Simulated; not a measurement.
# Al4N4, ωPBEh: a self-consistent calculation at fixed positions

Program: an electronic-structure code (development build), plane waves with its own PAW datasets. The cell is strained, with displaced atoms. It was generated, and needn't be a real material.

## Input

Lengths are in Å, energies in eV and positions fractional. Keys for the starting density, mixing and convergence are left out.

```yaml
crystal:
  lattice:
    - [-1.986432, 3.969002, 1.977427]
    - [1.971151, -1.990597, 3.951764]
    - [1.968077, 1.977764, -0.00488]
  atoms:
    - { symbol: Al, position: [0.974242, 0.973119, 0.995648] }
    - { symbol: Al, position: [0.031295, 0.502381, 0.493107] }
    - { symbol: Al, position: [0.513741, 0.752069, 0.718046] }
    - { symbol: Al, position: [0.518134, 0.214897, 0.316732] }
    - { symbol: "N", position: [0.263716, 0.387077, 0.815904] }
    - { symbol: "N", position: [0.28747, 0.86621, 0.302916] }
    - { symbol: "N", position: [0.760987, 0.13084, 0.57836] }
    - { symbol: "N", position: [0.766186, 0.597243, 0.122234] }
kpoints:
  mp_grid: { grid: [3, 2, 4], shift: [0, 0, 0] }
magnetization:
  spin_polarized: false
scf:
  occupations: { method: fermi_dirac }
hamiltonian:
  pseudopotentials: { kind: paw }
  xc: wpbeh
basis:
  ecutwfc: 420
```

## Result

The hybrid ran on the mesh above. Its free energy and density were then corrected to a 4×4×7 mesh, by adding the change that a PBE run showed between the two meshes.

- Free energy: -3698.0631 eV per cell, -462.2579 eV per atom (its zero depends on the PAW datasets)
- Valence electrons: 32
- k-points at the start of the run: 14
- Spin: not polarised

Electrons near each atom are the smooth valence density's integral over a sphere (radii in Å: Al 1.40, N 1.02). The spheres may overlap, only waves up to 11 Å⁻¹ are summed, and the values aren't ionic charges.

| Atom | Electrons |
|---|---|
| Al 1 | 3.51 |
| Al 2 | 4.06 |
| Al 3 | 4.05 |
| Al 4 | 4.39 |
| N 5 | 5.33 |
| N 6 | 5.37 |
| N 7 | 5.45 |
| N 8 | 5.31 |

Long-wave Fourier components of the smooth valence density, as its integral over the cell times exp(-iG·r), in electrons:

| h k l | d, Å | Re | Im |
|---|---|---|---|
| 0 1 0 | 4.768 | -0.78 | 0.01 |
| 1 0 0 | 4.578 | -0.72 | 0.27 |
| 1 -1 0 | 3.637 | -1.69 | 0.60 |
| 1 1 0 | 3.045 | 0.17 | -0.15 |
| 1 0 1 | 2.670 | 1.12 | -0.44 |
| 0 0 1 | 2.667 | -0.55 | -0.80 |
| 1 -1 1 | 2.388 | -1.44 | 0.02 |
| 0 2 0 | 2.384 | 0.89 | 0.09 |
| 0 1 1 | 2.375 | 0.95 | 0.38 |
| 2 0 0 | 2.289 | -10.3 | 2.65 |
| 1 -2 0 | 2.286 | -10.3 | 1.85 |
| 0 1 -1 | 2.283 | -10.0 | 2.86 |
| 1 1 1 | 2.276 | -10.4 | -2.13 |
| 2 -1 0 | 2.221 | 1.40 | -0.08 |

This state isn't known to be the ground state.
